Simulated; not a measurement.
# Hf2Mn2F2, PBEsol: a self-consistent calculation at fixed positions

Program: an electronic-structure code (development build), plane waves with its own PAW datasets. The cell is a known structure type with other elements put in, at an estimated volume. It was generated, and needn't be a real material.

## Input

Lengths are in Å, energies in eV and positions fractional. Keys for the starting density, mixing and convergence are left out.

```yaml
crystal:
  lattice:
    - [3.64867537, 0.0, 0.0]
    - [0.0, 3.64867537, 0.0]
    - [0.0, 0.0, 6.24210398]
  atoms:
    - { symbol: Hf, position: [0.25, 0.25, 0.1704] }
    - { symbol: Hf, position: [0.75, 0.75, 0.8296] }
    - { symbol: Mn, position: [0.25, 0.25, 0.6522] }
    - { symbol: Mn, position: [0.75, 0.75, 0.3478] }
    - { symbol: F, position: [0.75, 0.25, 0.0] }
    - { symbol: F, position: [0.25, 0.75, 0.0] }
kpoints:
  mp_grid: { grid: [5, 5, 3], shift: [0.0, 0.0, 0.5] }
magnetization:
  spin_polarized: false
scf:
  occupations: { method: fermi_dirac, width: 0.0126 }
  lower_state_search: "off"
hamiltonian:
  pseudopotentials: { kind: paw }
  xc: pbesol
basis:
  ecutwfc: 420
```

## Result

- Free energy: -40529.1694 eV per cell, -6754.8616 eV per atom (its zero depends on the PAW datasets)
- Energy extrapolated to zero smearing: -40529.1647 eV per cell
- Valence electrons: 96
- k-points at the start of the run: 12
- Spin: not polarised

Electrons near each atom are the smooth valence density's integral over a sphere (radii in Å: Hf 1.40, Mn 1.40, F 0.96). The spheres may overlap, only waves up to 11 Å⁻¹ are summed, and the values aren't ionic charges.

| Atom | Electrons |
|---|---|
| Hf 1 | 24.34 |
| Hf 2 | 24.34 |
| Mn 3 | 14.34 |
| Mn 4 | 14.34 |
| F 5 | 6.89 |
| F 6 | 6.89 |

Long-wave Fourier components of the smooth valence density, as its integral over the cell times exp(-iG·r), in electrons:

| h k l | d, Å | Re | Im |
|---|---|---|---|
| 0 0 1 | 6.242 | 19.5 | 0.00 |
| 0 1 1 | 3.150 | -13.9 | 0.00 |
| 0 1 -1 | 3.150 | 13.9 | 0.00 |
| 1 0 1 | 3.150 | -13.9 | 0.00 |
| 1 0 -1 | 3.150 | 13.9 | 0.00 |
| 0 0 2 | 3.121 | -15.8 | 0.00 |
| 1 1 0 | 2.580 | -40.0 | 0.00 |
| 1 -1 0 | 2.580 | 40.0 | 0.00 |
| 1 1 1 | 2.384 | 5.30 | 0.00 |
| 1 1 -1 | 2.384 | 5.30 | 0.00 |
| 1 -1 1 | 2.384 | -5.30 | 0.00 |
| 1 -1 -1 | 2.384 | -5.30 | 0.00 |
| 0 1 2 | 2.372 | -40.9 | 0.00 |
| 0 1 -2 | 2.372 | 40.9 | 0.00 |

This state isn't known to be the ground state.
